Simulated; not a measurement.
# Cd3Rb6Se6O18, r2SCAN: a self-consistent calculation at fixed positions

Program: an electronic-structure code (development build), plane waves with its own PAW datasets. The cell is a slab in vacuum. It was generated, and needn't be a real material.

## Input

Lengths are in Å, energies in eV and positions fractional. Keys for the starting density, mixing and convergence are left out.

```yaml
crystal:
  lattice:
    - [5.751752, 0.0, 0.0]
    - [-2.827977, -6.815733, 0.0]
    - [0.0, 0.0, 30.5589602]
  atoms:
    - { symbol: Cd, position: [0.964025, 0.019103, 0.27815083] }
    - { symbol: Cd, position: [0.566189, 0.202916, 0.43704306] }
    - { symbol: Cd, position: [0.149747, 0.378967, 0.59577769] }
    - { symbol: Rb, position: [0.682685, 0.460276, 0.30817662] }
    - { symbol: Rb, position: [0.283603, 0.652559, 0.46845519] }
    - { symbol: Rb, position: [0.888732, 0.830171, 0.6267473] }
    - { symbol: Rb, position: [0.822004, 0.736102, 0.40590427] }
    - { symbol: Rb, position: [0.422568, 0.929768, 0.56486328] }
    - { symbol: Rb, position: [0.030009, 0.115614, 0.72184918] }
    - { symbol: Se, position: [0.435416, 0.964843, 0.34061628] }
    - { symbol: Se, position: [0.022619, 0.152894, 0.49668596] }
    - { symbol: Se, position: [0.613457, 0.323553, 0.65449191] }
    - { symbol: Se, position: [0.078055, 0.252083, 0.37652222] }
    - { symbol: Se, position: [0.690057, 0.436461, 0.53609026] }
    - { symbol: Se, position: [0.272597, 0.612863, 0.69519351] }
    - { symbol: O, position: [0.613621, 0.834734, 0.3173067] }
    - { symbol: O, position: [0.200163, 0.009111, 0.47840265] }
    - { symbol: O, position: [0.781401, 0.187671, 0.6349763] }
    - { symbol: O, position: [0.395196, 0.917436, 0.39258846] }
    - { symbol: O, position: [0.009747, 0.093392, 0.54893772] }
    - { symbol: O, position: [0.599712, 0.279013, 0.70945848] }
    - { symbol: O, position: [0.129437, 0.841395, 0.31963597] }
    - { symbol: O, position: [0.746585, 0.025049, 0.47802335] }
    - { symbol: O, position: [0.334751, 0.186805, 0.6351526] }
    - { symbol: O, position: [0.919994, 0.397861, 0.39638687] }
    - { symbol: O, position: [0.516318, 0.563552, 0.55585162] }
    - { symbol: O, position: [0.115261, 0.747132, 0.71290697] }
    - { symbol: O, position: [0.368755, 0.381573, 0.39594256] }
    - { symbol: O, position: [0.975408, 0.567138, 0.5586145] }
    - { symbol: O, position: [0.566962, 0.732853, 0.71352134] }
    - { symbol: O, position: [0.094392, 0.286069, 0.3228672] }
    - { symbol: O, position: [0.702388, 0.475484, 0.48439232] }
    - { symbol: O, position: [0.27722, 0.653376, 0.64073803] }
kpoints:
  mp_grid: { grid: [4, 3, 1], shift: [0.5, 0.0, 0.0] }
magnetization:
  spin_polarized: false
scf:
  occupations: { method: fermi_dirac }
  lower_state_search: "off"
hamiltonian:
  pseudopotentials: { kind: paw }
  xc: r2scan
efield:
  axis: 3
  dipole_correction: true
basis:
  ecutwfc: 500
```

## Result

- Free energy: -87568.8639 eV per cell, -2653.6019 eV per atom (its zero depends on the PAW datasets)
- Energy extrapolated to zero smearing: -87568.7111 eV per cell
- Valence electrons: 318
- k-points at the start of the run: 6
- Spin: not polarised

Electrons near each atom are the smooth valence density's integral over a sphere (radii in Å: Cd 1.40, Rb 1.40, Se 1.40, O 0.95). The spheres may overlap, only waves up to 11 Å⁻¹ are summed, and the values aren't ionic charges.

| Atom | Electrons |
|---|---|
| Cd 1 | 18.60 |
| Cd 2 | 18.55 |
| Cd 3 | 18.57 |
| Rb 4 | 7.45 |
| Rb 5 | 7.46 |
| Rb 6 | 7.47 |
| Rb 7 | 7.47 |
| Rb 8 | 7.46 |
| Rb 9 | 7.44 |
| Se 10 | 16.66 |
| Se 11 | 17.07 |
| Se 12 | 16.90 |
| Se 13 | 16.88 |
| Se 14 | 17.19 |
| Se 15 | 17.03 |
| O 16 | 5.66 |
| O 17 | 5.66 |
| O 18 | 5.72 |
| O 19 | 5.84 |
| O 20 | 5.81 |
| O 21 | 5.67 |
| O 22 | 5.69 |
| O 23 | 5.87 |
| O 24 | 5.83 |
| O 25 | 5.71 |
| O 26 | 5.74 |
| O 27 | 5.71 |
| O 28 | 5.77 |
| O 29 | 5.77 |
| O 30 | 5.69 |
| O 31 | 5.81 |
| O 32 | 5.89 |
| O 33 | 5.77 |

Long-wave Fourier components of the smooth valence density, as its integral over the cell times exp(-iG·r), in electrons:

| h k l | d, Å | Re | Im |
|---|---|---|---|
| 0 0 1 | 30.559 | -212 | 2.15 |
| 0 0 2 | 15.280 | 16.2 | -1.03 |
| 0 0 3 | 10.186 | 68.2 | -1.31 |
| 0 0 4 | 7.640 | -16.2 | 0.26 |
| 0 1 0 | 6.816 | 5.74 | -48.7 |
| 0 1 1 | 6.652 | 0.42 | -1.26 |
| 0 1 -1 | 6.652 | 10.3 | 89.6 |
| 0 1 2 | 6.224 | -13.9 | 12.1 |
| 0 1 -2 | 6.224 | -20.7 | -71.3 |
| 0 0 5 | 6.112 | -37.7 | 3.44 |
| 0 1 3 | 5.665 | 3.02 | 0.52 |
| 0 1 -3 | 5.665 | 5.59 | 11.9 |
| 1 0 0 | 5.313 | 9.76 | -7.79 |
| 1 -1 0 | 5.286 | 0.89 | 9.62 |

This state isn't known to be the ground state.
